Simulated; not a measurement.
# Rh4Ti4Ge4, PBE: a self-consistent calculation at fixed positions

Program: an electronic-structure code (development build), plane waves with its own PAW datasets. The cell is a known structure type with other elements put in, then strained and with its atoms displaced. It was generated, and needn't be a real material.

## Input

Lengths are in Å, energies in eV and positions fractional. Keys for the starting density, mixing and convergence are left out.

```yaml
crystal:
  lattice:
    - [6.160411, -0.044711, -0.089402]
    - [-0.026937, 3.687449, -0.006225]
    - [-0.104279, -0.012051, 7.239847]
  atoms:
    - { symbol: Rh, position: [0.859138, 0.255727, 0.074844] }
    - { symbol: Rh, position: [0.640666, 0.758214, 0.565781] }
    - { symbol: Rh, position: [0.355858, 0.235242, 0.440817] }
    - { symbol: Rh, position: [0.13914, 0.749173, 0.932646] }
    - { symbol: Ti, position: [0.968401, 0.256743, 0.68386] }
    - { symbol: Ti, position: [0.532771, 0.736933, 0.189658] }
    - { symbol: Ti, position: [0.472621, 0.257577, 0.812784] }
    - { symbol: Ti, position: [0.021669, 0.729794, 0.308693] }
    - { symbol: Ge, position: [0.261507, 0.261176, 0.129944] }
    - { symbol: Ge, position: [0.264957, 0.744706, 0.627045] }
    - { symbol: Ge, position: [0.738198, 0.260723, 0.373337] }
    - { symbol: Ge, position: [0.759065, 0.755959, 0.873596] }
kpoints:
  mp_grid: { grid: [3, 5, 3], shift: [0.5, 0.5, 0.5] }
magnetization:
  spin_polarized: false
scf:
  occupations: { method: fermi_dirac }
  lower_state_search: "off"
hamiltonian:
  pseudopotentials: { kind: paw }
  xc: pbe
basis:
  ecutwfc: 420
```

## Result

- Free energy: -52797.4688 eV per cell, -4399.7891 eV per atom (its zero depends on the PAW datasets)
- Energy extrapolated to zero smearing: -52797.3251 eV per cell
- Valence electrons: 172
- k-points at the start of the run: 23
- Spin: not polarised

Electrons near each atom are the smooth valence density's integral over a sphere (radii in Å: Rh 1.40, Ti 1.40, Ge 1.40). The spheres may overlap, only waves up to 11 Å⁻¹ are summed, and the values aren't ionic charges.

| Atom | Electrons |
|---|---|
| Rh 1 | 16.78 |
| Rh 2 | 16.84 |
| Rh 3 | 16.84 |
| Rh 4 | 16.75 |
| Ti 5 | 11.09 |
| Ti 6 | 11.20 |
| Ti 7 | 11.15 |
| Ti 8 | 11.09 |
| Ge 9 | 13.79 |
| Ge 10 | 13.89 |
| Ge 11 | 13.92 |
| Ge 12 | 13.85 |

Long-wave Fourier components of the smooth valence density, as its integral over the cell times exp(-iG·r), in electrons:

| h k l | d, Å | Re | Im |
|---|---|---|---|
| 0 0 1 | 7.237 | -0.95 | -0.50 |
| 1 0 0 | 6.158 | -1.89 | 0.92 |
| 1 0 -1 | 4.758 | 18.0 | 0.26 |
| 1 0 1 | 4.625 | 20.2 | 0.10 |
| 0 1 0 | 3.687 | -2.72 | 0.00 |
| 0 0 2 | 3.619 | 7.59 | -1.80 |
| 0 1 -1 | 3.290 | 17.8 | -1.12 |
| 0 1 1 | 3.280 | -20.5 | 2.77 |
| 1 -1 0 | 3.184 | -0.94 | -0.97 |
| 1 0 -2 | 3.160 | 9.42 | -2.25 |
| 1 1 0 | 3.143 | -1.98 | 1.16 |
| 1 0 2 | 3.081 | -11.0 | -0.11 |
| 2 0 0 | 3.079 | -19.9 | 3.19 |
| 1 -1 -1 | 2.927 | 1.67 | -1.06 |

This state isn't known to be the ground state.
